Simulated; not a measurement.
# Na2C4Ag2N4, PBE: a self-consistent calculation at fixed positions

Program: an electronic-structure code (development build), plane waves with its own PAW datasets. The cell matches entry 2020359 of the Crystallography Open Database, at 0.994 times its volume per atom.

## Input

Lengths are in Å, energies in eV and positions fractional. Keys for the starting density, mixing and convergence are left out.

```yaml
crystal:
  lattice:
    - [0.0, 3.702704, 0.0]
    - [3.279537, -1.851352, 0.0]
    - [0.61927, 0.0, -17.300808]
  atoms:
    - { symbol: Na, position: [0.9611, 0.0, 0.25] }
    - { symbol: Na, position: [0.0389, 0.0, 0.75] }
    - { symbol: C, position: [0.8008, 0.3862, 0.8911] }
    - { symbol: C, position: [0.4146, 0.6138, 0.6089] }
    - { symbol: C, position: [0.1992, 0.6138, 0.1089] }
    - { symbol: C, position: [0.5854, 0.3862, 0.3911] }
    - { symbol: Ag, position: [0.5, 0.5, 0.5] }
    - { symbol: Ag, position: [0.0, 0.5, 0.0] }
    - { symbol: "N", position: [0.693, 0.3216, 0.8282] }
    - { symbol: "N", position: [0.3714, 0.6784, 0.6718] }
    - { symbol: "N", position: [0.307, 0.6784, 0.1718] }
    - { symbol: "N", position: [0.6286, 0.3216, 0.3282] }
kpoints:
  mp_grid: { grid: [6, 6, 1], shift: [0.0, 0.0, 0.5] }
magnetization:
  spin_polarized: false
scf:
  occupations: { method: methfessel_paxton, width: 0.1237 }
  lower_state_search: "off"
hamiltonian:
  pseudopotentials: { kind: paw }
  xc: pbe
basis:
  ecutwfc: 420
```

## Result

- Free energy: -20693.1175 eV per cell, -1724.4265 eV per atom (its zero depends on the PAW datasets)
- Energy extrapolated to zero smearing: -20693.1175 eV per cell
- Valence electrons: 92
- k-points at the start of the run: 13
- Spin: not polarised

Electrons near each atom are the smooth valence density's integral over a sphere (radii in Å: Na 1.40, C 1.06, Ag 1.40, N 1.02). The spheres may overlap, only waves up to 11 Å⁻¹ are summed, and the values aren't ionic charges.

| Atom | Electrons |
|---|---|
| Na 1 | 8.25 |
| Na 2 | 8.25 |
| C 3 | 4.68 |
| C 4 | 4.68 |
| C 5 | 4.68 |
| C 6 | 4.68 |
| Ag 7 | 18.28 |
| Ag 8 | 18.28 |
| N 9 | 5.36 |
| N 10 | 5.36 |
| N 11 | 5.36 |
| N 12 | 5.36 |

Long-wave Fourier components of the smooth valence density, as its integral over the cell times exp(-iG·r), in electrons:

| h k l | d, Å | Re | Im |
|---|---|---|---|
| 0 0 2 | 8.650 | 11.2 | 0.00 |
| 0 0 4 | 4.325 | 28.3 | 0.00 |
| 0 1 0 | 3.277 | -26.8 | 0.00 |
| 1 0 0 | 3.224 | 3.07 | 0.00 |
| 1 -1 0 | 3.224 | 3.07 | 0.00 |
| 1 0 1 | 3.179 | 32.4 | 0.00 |
| 1 -1 -1 | 3.179 | -32.4 | 0.00 |
| 1 0 -1 | 3.159 | 31.0 | 0.00 |
| 1 -1 1 | 3.159 | -31.0 | 0.00 |
| 0 1 2 | 3.102 | -20.9 | 0.00 |
| 1 0 2 | 3.038 | -25.5 | 0.00 |
| 1 -1 -2 | 3.038 | -25.5 | 0.00 |
| 0 1 -2 | 3.029 | -53.0 | 0.00 |
| 1 0 -2 | 3.004 | 6.43 | 0.00 |

This state isn't known to be the ground state.
